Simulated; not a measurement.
# Zr2Cd4, r2SCAN: a self-consistent calculation at fixed positions

Program: an electronic-structure code (development build), plane waves with its own PAW datasets. The cell is a known structure type with other elements put in, then strained and with its atoms displaced. It was generated, and needn't be a real material.

## Input

Lengths are in Å, energies in eV and positions fractional. Keys for the starting density, mixing and convergence are left out.

```yaml
crystal:
  lattice:
    - [0.059388, 3.912424, 4.008746]
    - [3.942046, -0.011197, 4.079331]
    - [4.020046, 4.061008, -0.089196]
  atoms:
    - { symbol: Zr, position: [0.975172, 0.036708, 0.982969] }
    - { symbol: Zr, position: [0.25607, 0.239923, 0.218612] }
    - { symbol: Cd, position: [0.609483, 0.603139, 0.635868] }
    - { symbol: Cd, position: [0.103266, 0.645946, 0.651839] }
    - { symbol: Cd, position: [0.593278, 0.671495, 0.117595] }
    - { symbol: Cd, position: [0.605714, 0.169137, 0.594282] }
kpoints:
  mp_grid: { grid: [4, 4, 4], shift: [0.5, 0.5, 0.0] }
magnetization:
  spin_polarized: false
scf:
  occupations: { method: fermi_dirac, width: 0.0434 }
  lower_state_search: "off"
hamiltonian:
  pseudopotentials: { kind: paw }
  xc: r2scan
basis:
  ecutwfc: 500
```

## Result

- Free energy: -41462.6977 eV per cell, -6910.4496 eV per atom (its zero depends on the PAW datasets)
- Energy extrapolated to zero smearing: -41462.6770 eV per cell
- Valence electrons: 104
- k-points at the start of the run: 32
- Spin: not polarised

Electrons near each atom are the smooth valence density's integral over a sphere (radii in Å: Zr 1.40, Cd 1.40). The spheres may overlap, only waves up to 11 Å⁻¹ are summed, and the values aren't ionic charges.

| Atom | Electrons |
|---|---|
| Zr 1 | 9.78 |
| Zr 2 | 9.81 |
| Cd 3 | 18.96 |
| Cd 4 | 18.95 |
| Cd 5 | 18.94 |
| Cd 6 | 18.96 |

Long-wave Fourier components of the smooth valence density, as its integral over the cell times exp(-iG·r), in electrons:

| h k l | d, Å | Re | Im |
|---|---|---|---|
| 0 0 1 | 4.751 | -11.9 | 16.8 |
| 0 1 0 | 4.627 | -14.3 | 12.9 |
| 1 1 1 | 4.615 | -20.9 | -10.9 |
| 1 0 0 | 4.522 | -18.4 | 12.7 |
| 1 1 0 | 4.086 | 4.60 | -0.50 |
| 1 0 1 | 3.988 | 1.82 | 1.10 |
| 0 1 1 | 3.950 | 1.78 | -2.74 |
| 0 1 -1 | 2.912 | 12.7 | 11.0 |
| 1 1 2 | 2.856 | 9.30 | 0.46 |
| 1 0 -1 | 2.845 | 11.2 | -5.71 |
| 1 2 1 | 2.835 | 10.1 | -8.39 |
| 2 1 1 | 2.800 | 10.5 | 2.95 |
| 1 -1 0 | 2.759 | 9.87 | -1.40 |
| 1 1 -1 | 2.489 | 14.8 | -26.4 |

This state isn't known to be the ground state.
